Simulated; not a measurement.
# Ag6Sn6K2, r2SCAN: a self-consistent calculation at fixed positions

Program: an electronic-structure code (development build), plane waves with its own PAW datasets. The cell is a known structure type with other elements put in, at an estimated volume. It was generated, and needn't be a real material.

## Input

Lengths are in Å, energies in eV and positions fractional. Keys for the starting density, mixing and convergence are left out.

```yaml
crystal:
  lattice:
    - [4.680454, 0.0, 0.0]
    - [0.0, 7.690005, 0.0]
    - [0.0, 0.0, 9.308393]
  atoms:
    - { symbol: Ag, position: [0.25, 0.25, 0.07099] }
    - { symbol: Ag, position: [0.75, 0.75, 0.92901] }
    - { symbol: Ag, position: [0.25, 0.53952, 0.5809] }
    - { symbol: Ag, position: [0.25, 0.96048, 0.5809] }
    - { symbol: Ag, position: [0.75, 0.46048, 0.4191] }
    - { symbol: Ag, position: [0.75, 0.03952, 0.4191] }
    - { symbol: Sn, position: [0.25, 0.25, 0.386] }
    - { symbol: Sn, position: [0.75, 0.75, 0.614] }
    - { symbol: Sn, position: [0.25, 0.5466, 0.87845] }
    - { symbol: Sn, position: [0.25, 0.9534, 0.87845] }
    - { symbol: Sn, position: [0.75, 0.4534, 0.12155] }
    - { symbol: Sn, position: [0.75, 0.0466, 0.12155] }
    - { symbol: K, position: [0.25, 0.75, 0.2598] }
    - { symbol: K, position: [0.75, 0.25, 0.7402] }
kpoints:
  mp_grid: { grid: [4, 3, 2], shift: [0.5, 0.5, 0.5] }
magnetization:
  spin_polarized: false
scf:
  occupations: { method: fermi_dirac }
  lower_state_search: "off"
hamiltonian:
  pseudopotentials: { kind: paw }
  xc: r2scan
basis:
  ecutwfc: 500
```

## Result

- Free energy: -84941.4314 eV per cell, -6067.2451 eV per atom (its zero depends on the PAW datasets)
- Energy extrapolated to zero smearing: -84941.3448 eV per cell
- Valence electrons: 216
- k-points at the start of the run: 4
- Spin: not polarised

Electrons near each atom are the smooth valence density's integral over a sphere (radii in Å: Ag 1.40, Sn 1.40, K 1.40). The spheres may overlap, only waves up to 11 Å⁻¹ are summed, and the values aren't ionic charges.

| Atom | Electrons |
|---|---|
| Ag 1 | 18.17 |
| Ag 2 | 18.17 |
| Ag 3 | 18.15 |
| Ag 4 | 18.15 |
| Ag 5 | 18.15 |
| Ag 6 | 18.15 |
| Sn 7 | 12.24 |
| Sn 8 | 12.24 |
| Sn 9 | 12.24 |
| Sn 10 | 12.24 |
| Sn 11 | 12.24 |
| Sn 12 | 12.24 |
| K 13 | 7.87 |
| K 14 | 7.87 |

Long-wave Fourier components of the smooth valence density, as its integral over the cell times exp(-iG·r), in electrons:

| h k l | d, Å | Re | Im |
|---|---|---|---|
| 0 0 1 | 9.308 | -13.6 | 0.00 |
| 0 1 1 | 5.929 | -33.0 | 0.00 |
| 0 1 -1 | 5.929 | 33.0 | 0.00 |
| 0 0 2 | 4.654 | 44.7 | 0.00 |
| 1 0 1 | 4.182 | 18.8 | 0.00 |
| 1 0 -1 | 4.182 | -18.8 | 0.00 |
| 1 1 0 | 3.998 | -11.3 | 0.00 |
| 1 -1 0 | 3.998 | 11.3 | 0.00 |
| 0 1 2 | 3.982 | -3.97 | 0.00 |
| 0 1 -2 | 3.982 | 3.97 | 0.00 |
| 0 2 0 | 3.845 | 23.3 | 0.00 |
| 1 1 1 | 3.674 | -16.7 | 0.00 |
| 1 1 -1 | 3.674 | -16.7 | 0.00 |
| 1 -1 1 | 3.674 | 16.7 | 0.00 |

This state isn't known to be the ground state.
